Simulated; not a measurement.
# Te2Ru4Si2C2, r2SCAN: a self-consistent calculation at fixed positions

Program: an electronic-structure code (development build), plane waves with its own PAW datasets. The cell is a known structure type with other elements put in, at an estimated volume. It was generated, and needn't be a real material.

## Input

Lengths are in Å, energies in eV and positions fractional. Keys for the starting density, mixing and convergence are left out.

```yaml
crystal:
  lattice:
    - [3.865334, 0.0, 0.0]
    - [1.932667, -5.585559, 0.0]
    - [0.0, 0.0, -7.223028]
  atoms:
    - { symbol: Te, position: [0.04809, 0.90382, 0.75] }
    - { symbol: Te, position: [0.95191, 0.09618, 0.25] }
    - { symbol: Ru, position: [0.66488, 0.67024, 0.44238] }
    - { symbol: Ru, position: [0.33512, 0.32976, 0.94238] }
    - { symbol: Ru, position: [0.33512, 0.32976, 0.55762] }
    - { symbol: Ru, position: [0.66488, 0.67024, 0.05762] }
    - { symbol: Si, position: [0.76927, 0.46146, 0.75] }
    - { symbol: Si, position: [0.23073, 0.53854, 0.25] }
    - { symbol: C, position: [0.5, 0.0, 0.0] }
    - { symbol: C, position: [0.5, 0.0, 0.5] }
kpoints:
  mp_grid: { grid: [5, 3, 3], shift: [0.0, 0.0, 0.0] }
magnetization:
  spin_polarized: false
scf:
  occupations: { method: fermi_dirac }
  lower_state_search: "off"
hamiltonian:
  pseudopotentials: { kind: paw }
  xc: r2scan
basis:
  ecutwfc: 500
```

## Result

- Free energy: -39328.1946 eV per cell, -3932.8195 eV per atom (its zero depends on the PAW datasets)
- Energy extrapolated to zero smearing: -39328.0963 eV per cell
- Valence electrons: 112
- k-points at the start of the run: 16
- Spin: not polarised

Electrons near each atom are the smooth valence density's integral over a sphere (radii in Å: Te 1.40, Ru 1.40, Si 1.40, C 1.06). The spheres may overlap, only waves up to 11 Å⁻¹ are summed, and the values aren't ionic charges.

| Atom | Electrons |
|---|---|
| Te 1 | 13.87 |
| Te 2 | 13.87 |
| Ru 3 | 15.53 |
| Ru 4 | 15.53 |
| Ru 5 | 15.53 |
| Ru 6 | 15.53 |
| Si 7 | 3.74 |
| Si 8 | 3.74 |
| C 9 | 3.87 |
| C 10 | 3.87 |

Long-wave Fourier components of the smooth valence density, as its integral over the cell times exp(-iG·r), in electrons:

| h k l | d, Å | Re | Im |
|---|---|---|---|
| 0 1 0 | 5.586 | -3.02 | 0.00 |
| 0 1 1 | 4.418 | 2.97 | 0.00 |
| 0 1 -1 | 4.418 | -2.97 | 0.00 |
| 1 0 0 | 3.653 | -7.45 | 0.00 |
| 1 1 0 | 3.653 | -7.45 | 0.00 |
| 0 0 2 | 3.611 | 14.2 | 0.00 |
| 1 0 1 | 3.260 | 15.9 | 0.00 |
| 1 0 -1 | 3.260 | -15.9 | 0.00 |
| 1 1 1 | 3.260 | -15.9 | 0.00 |
| 1 1 -1 | 3.260 | 15.9 | 0.00 |
| 0 1 2 | 3.033 | -22.8 | 0.00 |
| 0 1 -2 | 3.033 | -22.8 | 0.00 |
| 0 2 0 | 2.793 | -7.76 | 0.00 |
| 1 2 0 | 2.682 | 40.4 | 0.00 |

This state isn't known to be the ground state.
